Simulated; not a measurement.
# SeCe2N2, PBE: a self-consistent calculation at fixed positions

Program: an electronic-structure code (development build), plane waves with its own PAW datasets. The cell is a known structure type with other elements put in, then strained and with its atoms displaced. It was generated, and needn't be a real material.

## Input

Lengths are in Å, energies in eV and positions fractional. Keys for the starting density, mixing and convergence are left out.

```yaml
crystal:
  lattice:
    - [0.017376, 3.878947, -0.040584]
    - [3.92696, 0.017376, -0.009238]
    - [1.986819, 2.012527, -6.438513]
  atoms:
    - { symbol: Se, position: [0.036244, 0.991056, 0.994364] }
    - { symbol: Ce, position: [0.339606, 0.333663, 0.316556] }
    - { symbol: Ce, position: [0.671014, 0.683682, 0.658224] }
    - { symbol: "N", position: [0.243706, 0.714117, 0.510514] }
    - { symbol: "N", position: [0.715301, 0.279387, 0.489489] }
kpoints:
  mp_grid: { grid: [5, 5, 3], shift: [0.5, 0.5, 0.5] }
magnetization:
  spin_polarized: false
scf:
  occupations: { method: fermi_dirac }
  lower_state_search: "off"
hamiltonian:
  pseudopotentials: { kind: paw }
  xc: pbe
basis:
  ecutwfc: 420
```

## Result

- Free energy: -19395.8322 eV per cell, -3879.1664 eV per atom (its zero depends on the PAW datasets)
- Energy extrapolated to zero smearing: -19395.8272 eV per cell
- Valence electrons: 50
- k-points at the start of the run: 38
- Spin: not polarised

Electrons near each atom are the smooth valence density's integral over a sphere (radii in Å: Se 1.40, Ce 1.40, N 1.02). The spheres may overlap, only waves up to 11 Å⁻¹ are summed, and the values aren't ionic charges.

| Atom | Electrons |
|---|---|
| Se 1 | 14.93 |
| Ce 2 | 9.56 |
| Ce 3 | 9.69 |
| N 4 | 4.99 |
| N 5 | 4.99 |

Long-wave Fourier components of the smooth valence density, as its integral over the cell times exp(-iG·r), in electrons:

| h k l | d, Å | Re | Im |
|---|---|---|---|
| 0 0 1 | 6.412 | -3.77 | -0.18 |
| 0 1 1 | 3.760 | 6.42 | 0.98 |
| 0 1 0 | 3.750 | 5.12 | 1.00 |
| 1 0 1 | 3.733 | 7.02 | -2.53 |
| 1 0 0 | 3.691 | 5.14 | -2.67 |
| 0 0 2 | 3.206 | 13.3 | -0.08 |
| 1 0 2 | 2.902 | 17.6 | -0.80 |
| 0 1 2 | 2.898 | 18.7 | 2.22 |
| 0 1 -1 | 2.885 | 20.9 | -0.88 |
| 1 0 -1 | 2.844 | 18.6 | -3.65 |
| 1 1 1 | 2.772 | 11.6 | -2.45 |
| 1 -1 0 | 2.747 | 11.3 | -3.38 |
| 1 1 2 | 2.561 | 12.8 | -0.24 |
| 1 -1 1 | 2.536 | 11.4 | -2.08 |

This state isn't known to be the ground state.
